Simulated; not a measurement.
# O6HfNa2H6Pt, a composed functional: a self-consistent calculation at fixed positions

Program: an electronic-structure code (development build), plane waves with its own PAW datasets. The cell is a crystal's, with a point defect. It was generated, and needn't be a real material.

## Input

Lengths are in Å, energies in eV and positions fractional. Keys for the starting density, mixing and convergence are left out.

```yaml
crystal:
  lattice:
    - [3.09362, 1.770489, 4.754832]
    - [-3.181042, 1.788538, 4.803627]
    - [-0.02808, -3.701184, 4.831239]
  atoms:
    - { symbol: O, position: [0.594635, 0.885946, 0.27528] }
    - { symbol: O, position: [0.284462, 0.571563, 0.880577] }
    - { symbol: O, position: [0.86003, 0.285997, 0.596839] }
    - { symbol: O, position: [0.39558, 0.143583, 0.713479] }
    - { symbol: O, position: [0.697531, 0.402911, 0.138391] }
    - { symbol: O, position: [0.133572, 0.694783, 0.43071] }
    - { symbol: Hf, position: [0.486366, 0.502502, 0.502181] }
    - { symbol: Na, position: [0.829041, 0.833648, 0.837468] }
    - { symbol: Na, position: [0.176393, 0.166231, 0.142299] }
    - { symbol: H, position: [0.646371, 0.933424, 0.373046] }
    - { symbol: H, position: [0.388067, 0.636587, 0.948277] }
    - { symbol: H, position: [0.936651, 0.370946, 0.627367] }
    - { symbol: H, position: [0.369454, 0.067848, 0.627111] }
    - { symbol: H, position: [0.640459, 0.34133, 0.074797] }
    - { symbol: H, position: [0.049748, 0.622382, 0.376555] }
    - { symbol: Pt, position: [0.638441, 0.143779, 0.102063] }
kpoints:
  mp_grid: { grid: [4, 4, 4], shift: [0.5, 0.5, 0.0] }
magnetization:
  spin_polarized: false
scf:
  occupations: { method: methfessel_paxton, width: 0.2602 }
  lower_state_search: "off"
hamiltonian:
  pseudopotentials: { kind: paw }
  xc: { exchange: { b88: 0.28, slater: 0.72 }, correlation: lyp }
basis:
  ecutwfc: 420
```

## Result

- Free energy: -34071.8173 eV per cell, -2129.4886 eV per atom (its zero depends on the PAW datasets)
- Energy extrapolated to zero smearing: -34071.8176 eV per cell
- Valence electrons: 104
- k-points at the start of the run: 32
- Spin: not polarised

Electrons near each atom are the smooth valence density's integral over a sphere (radii in Å: O 0.95, Hf 1.40, Na 1.40, H 0.66, Pt 1.40). The spheres may overlap, only waves up to 11 Å⁻¹ are summed, and the values aren't ionic charges.

| Atom | Electrons |
|---|---|
| O 1 | 6.61 |
| O 2 | 5.65 |
| O 3 | 5.82 |
| O 4 | 5.85 |
| O 5 | 6.05 |
| O 6 | 5.80 |
| Hf 7 | 24.08 |
| Na 8 | 8.41 |
| Na 9 | 8.41 |
| H 10 | 1.19 |
| H 11 | 0.70 |
| H 12 | 1.13 |
| H 13 | 1.15 |
| H 14 | 2.25 |
| H 15 | 0.93 |
| Pt 16 | 19.70 |

Long-wave Fourier components of the smooth valence density, as its integral over the cell times exp(-iG·r), in electrons:

| h k l | d, Å | Re | Im |
|---|---|---|---|
| 0 0 1 | 5.154 | -5.60 | -7.81 |
| 0 1 0 | 5.111 | -10.4 | -13.3 |
| 1 0 0 | 5.042 | -29.4 | 9.21 |
| 1 1 1 | 4.795 | -22.5 | 7.66 |
| 0 1 1 | 4.384 | 18.2 | -15.7 |
| 1 0 1 | 4.340 | 15.7 | 16.2 |
| 1 1 0 | 4.319 | 18.0 | 17.5 |
| 0 1 -1 | 3.165 | 29.3 | -3.68 |
| 1 0 -1 | 3.149 | 4.81 | 2.16 |
| 1 -1 0 | 3.137 | 6.56 | 1.30 |
| 1 1 2 | 3.034 | 17.8 | 0.98 |
| 1 2 1 | 3.009 | 18.4 | -1.30 |
| 2 1 1 | 2.967 | -4.81 | 5.10 |
| 1 1 -1 | 2.682 | -10.7 | 7.38 |

This state isn't known to be the ground state.
